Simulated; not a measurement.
# Cu2Al2F8, r2SCAN: a self-consistent calculation at fixed positions

Program: an electronic-structure code (development build), plane waves with its own PAW datasets. The cell is a known structure type with other elements put in, then strained and with its atoms displaced. It was generated, and needn't be a real material.

## Input

Lengths are in Å, energies in eV and positions fractional. Keys for the starting density, mixing and convergence are left out.

```yaml
crystal:
  lattice:
    - [4.542799, 0.057006, -0.022033]
    - [0.057006, 4.434546, -0.019368]
    - [-0.040762, -0.035831, 8.301783]
  atoms:
    - { symbol: Cu, position: [0.46128, 0.534847, 0.499224] }
    - { symbol: Cu, position: [0.475256, 0.485435, 0.987928] }
    - { symbol: Al, position: [0.53274, 0.020945, 0.264962] }
    - { symbol: Al, position: [0.981053, 0.47852, 0.742574] }
    - { symbol: F, position: [0.765728, 0.239784, 0.37372] }
    - { symbol: F, position: [0.204921, 0.2648, 0.632305] }
    - { symbol: F, position: [0.267652, 0.770184, 0.379297] }
    - { symbol: F, position: [0.79037, 0.743354, 0.597489] }
    - { symbol: F, position: [0.709646, 0.78409, 0.118587] }
    - { symbol: F, position: [0.238009, 0.741244, 0.865035] }
    - { symbol: F, position: [0.266546, 0.220384, 0.140023] }
    - { symbol: F, position: [0.762839, 0.285559, 0.881782] }
kpoints:
  mp_grid: { grid: [4, 4, 2], shift: [0.5, 0.5, 0.0] }
magnetization:
  spin_polarized: false
scf:
  occupations: { method: methfessel_paxton, width: 0.1684 }
  lower_state_search: "off"
hamiltonian:
  pseudopotentials: { kind: paw }
  xc: r2scan
basis:
  ecutwfc: 500
```

## Result

- Free energy: -20827.4886 eV per cell, -1735.6241 eV per atom (its zero depends on the PAW datasets)
- Energy extrapolated to zero smearing: -20827.4901 eV per cell
- Valence electrons: 100
- k-points at the start of the run: 16
- Spin: not polarised

Electrons near each atom are the smooth valence density's integral over a sphere (radii in Å: Cu 1.40, Al 1.40, F 0.96). The spheres may overlap, only waves up to 11 Å⁻¹ are summed, and the values aren't ionic charges.

| Atom | Electrons |
|---|---|
| Cu 1 | 19.49 |
| Cu 2 | 19.33 |
| Al 3 | 3.71 |
| Al 4 | 3.77 |
| F 5 | 6.78 |
| F 6 | 6.81 |
| F 7 | 6.85 |
| F 8 | 6.75 |
| F 9 | 6.77 |
| F 10 | 6.75 |
| F 11 | 6.76 |
| F 12 | 6.81 |

Long-wave Fourier components of the smooth valence density, as its integral over the cell times exp(-iG·r), in electrons:

| h k l | d, Å | Re | Im |
|---|---|---|---|
| 0 0 1 | 8.301 | -1.31 | 0.50 |
| 1 0 0 | 4.542 | -30.5 | -6.46 |
| 0 1 0 | 4.433 | -31.5 | 1.92 |
| 0 0 2 | 4.151 | 31.4 | 3.12 |
| 1 0 -1 | 4.000 | -4.67 | -3.39 |
| 1 0 1 | 3.968 | -2.26 | 6.44 |
| 0 1 -1 | 3.925 | 0.17 | 1.28 |
| 0 1 1 | 3.897 | -0.30 | -12.7 |
| 1 1 0 | 3.213 | 28.5 | 1.06 |
| 1 -1 0 | 3.133 | 26.1 | 8.94 |
| 1 0 -2 | 3.079 | -28.5 | 1.25 |
| 1 0 2 | 3.049 | -28.3 | -3.93 |
| 0 1 -2 | 3.043 | -28.9 | 9.28 |
| 0 1 2 | 3.017 | -28.8 | 0.83 |

This state isn't known to be the ground state.
